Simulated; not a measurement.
# Cs2Cu2Cl6, PBE +U: a self-consistent calculation at fixed positions

Program: an electronic-structure code (development build), plane waves with its own PAW datasets. The cell is a known structure type with other elements put in, at an estimated volume. It was generated, and needn't be a real material.

## Input

Lengths are in Å, energies in eV and positions fractional. Keys for the starting density, mixing and convergence are left out.

```yaml
crystal:
  lattice:
    - [3.689449, 6.390313, 0.0]
    - [-3.689449, 6.390313, 0.0]
    - [0.0, 0.0, 6.329418]
  atoms:
    - { symbol: Cs, position: [0.3333, 0.3334, 0.75] }
    - { symbol: Cs, position: [0.6666, 0.6667, 0.25] }
    - { symbol: Cu, position: [0.0, 0.0, 0.0014], spin: 2.81 }
    - { symbol: Cu, position: [0.0, 0.0, 0.5014], spin: 2.81 }
    - { symbol: Cl, position: [0.1572, 0.6856, 0.2772] }
    - { symbol: Cl, position: [0.3144, 0.8428, 0.7772] }
    - { symbol: Cl, position: [0.1572, 0.1572, 0.2772] }
    - { symbol: Cl, position: [0.8428, 0.3144, 0.7772] }
    - { symbol: Cl, position: [0.6856, 0.1572, 0.2772] }
    - { symbol: Cl, position: [0.8428, 0.8428, 0.7772] }
kpoints:
  mp_grid: { grid: [3, 3, 3], shift: [0.0, 0.0, 0.0] }
magnetization:
  spin_polarized: true
scf:
  occupations: { method: tetrahedron }
  lower_state_search: "off"
hamiltonian:
  pseudopotentials: { kind: paw }
  xc: pbe
  hubbard:
    projectors: all-electron-ortho-atomic
    sites: [{ species: Cu, l: d, u_eff: 1.11 }]
    double_counting: amf
basis:
  ecutwfc: 420
```

## Result

- Free energy: -31079.7204 eV per cell, -3107.9720 eV per atom (its zero depends on the PAW datasets)
- Valence electrons: 98
- Spin: collinear
- Total spin moment of the cell: about 2.0 μB

Electrons near each atom are the smooth valence density's integral over a sphere (radii in Å: Cs 1.40, Cu 1.40, Cl 1.28). The spheres may overlap, only waves up to 11 Å⁻¹ are summed, and the values aren't ionic charges. The spin moments are the program's own, from other spheres that don't overlap.

| Atom | Electrons | Spin moment, μB |
|---|---|---|
| Cs 1 | 6.66 | 0.00 |
| Cs 2 | 6.66 | 0.00 |
| Cu 3 | 18.06 | 0.55 |
| Cu 4 | 18.06 | 0.55 |
| Cl 5 | 6.17 | 0.12 |
| Cl 6 | 6.17 | 0.12 |
| Cl 7 | 6.17 | 0.12 |
| Cl 8 | 6.17 | 0.12 |
| Cl 9 | 6.17 | 0.12 |
| Cl 10 | 6.17 | 0.12 |

Long-wave Fourier components of the smooth valence density, as its integral over the cell times exp(-iG·r), in electrons:

| h k l | d, Å | Re | Im |
|---|---|---|---|
| 0 1 0 | 6.390 | 37.1 | 0.00 |
| 1 0 0 | 6.390 | 37.1 | 0.00 |
| 1 1 0 | 6.390 | 37.1 | 0.00 |
| 0 1 1 | 4.497 | 1.46 | 1.33 |
| 0 1 -1 | 4.497 | -1.45 | 1.35 |
| 1 0 1 | 4.497 | 1.45 | 1.35 |
| 1 0 -1 | 4.497 | -1.46 | 1.33 |
| 1 1 1 | 4.497 | -1.45 | -1.34 |
| 1 1 -1 | 4.497 | 1.45 | -1.34 |
| 1 -1 0 | 3.689 | 30.8 | 0.00 |
| 1 2 0 | 3.689 | 30.8 | 0.00 |
| 2 1 0 | 3.689 | 30.8 | 0.00 |
| 0 2 0 | 3.195 | 14.9 | 0.00 |
| 2 0 0 | 3.195 | 14.9 | 0.00 |

This state isn't known to be the ground state.
